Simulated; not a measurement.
# CmO2, r2SCAN: a self-consistent calculation at fixed positions

Program: an electronic-structure code (development build), plane waves with its own PAW datasets. The cell matches entry 9009009 of the Crystallography Open Database, at 1.023 times its volume per atom.

## Input

Lengths are in Å, energies in eV and positions fractional. Keys for the starting density, mixing and convergence are left out.

```yaml
crystal:
  lattice:
    - [0.0, 2.706179, 2.706179]
    - [2.706179, 0.0, 2.706179]
    - [2.706179, 2.706179, 0.0]
  atoms:
    - { symbol: Cm, position: [0.0, 0.0, 0.0] }
    - { symbol: O, position: [0.25, 0.25, 0.25] }
    - { symbol: O, position: [0.75, 0.75, 0.75] }
kpoints:
  mp_grid: { grid: [6, 6, 6], shift: [0.0, 0.0, 0.0] }
magnetization:
  spin_polarized: false
scf:
  occupations: { method: tetrahedron }
hamiltonian:
  pseudopotentials: { kind: paw }
  xc: r2scan
basis:
  ecutwfc: 500
```

## Result

- Free energy: -17335.7319 eV per cell, -5778.5773 eV per atom (its zero depends on the PAW datasets)
- Valence electrons: 30
- k-points at the start of the run: 16
- Spin: not polarised

Electrons near each atom are the smooth valence density's integral over a sphere (radii in Å: Cm 1.40, O 0.95). The spheres may overlap, only waves up to 11 Å⁻¹ are summed, and the values aren't ionic charges.

| Atom | Electrons |
|---|---|
| Cm 1 | 15.44 |
| O 2 | 5.70 |
| O 3 | 5.70 |

Long-wave Fourier components of the smooth valence density, as its integral over the cell times exp(-iG·r), in electrons:

| h k l | d, Å | Re | Im |
|---|---|---|---|
| 0 0 1 | 3.125 | 9.95 | 0.00 |
| 0 1 0 | 3.125 | 9.95 | 0.00 |
| 1 0 0 | 3.125 | 9.95 | 0.00 |
| 1 1 1 | 3.125 | 9.95 | 0.00 |
| 0 1 1 | 2.706 | 0.03 | 0.00 |
| 1 0 1 | 2.706 | 0.03 | 0.00 |
| 1 1 0 | 2.706 | 0.03 | 0.00 |
| 0 1 -1 | 1.914 | 10.6 | 0.00 |
| 1 0 -1 | 1.914 | 10.6 | 0.00 |
| 1 1 2 | 1.914 | 10.6 | 0.00 |
| 1 -1 0 | 1.914 | 10.6 | 0.00 |
| 1 2 1 | 1.914 | 10.6 | 0.00 |
| 2 1 1 | 1.914 | 10.6 | 0.00 |
| 0 1 2 | 1.632 | 3.38 | 0.00 |

This state isn't known to be the ground state.
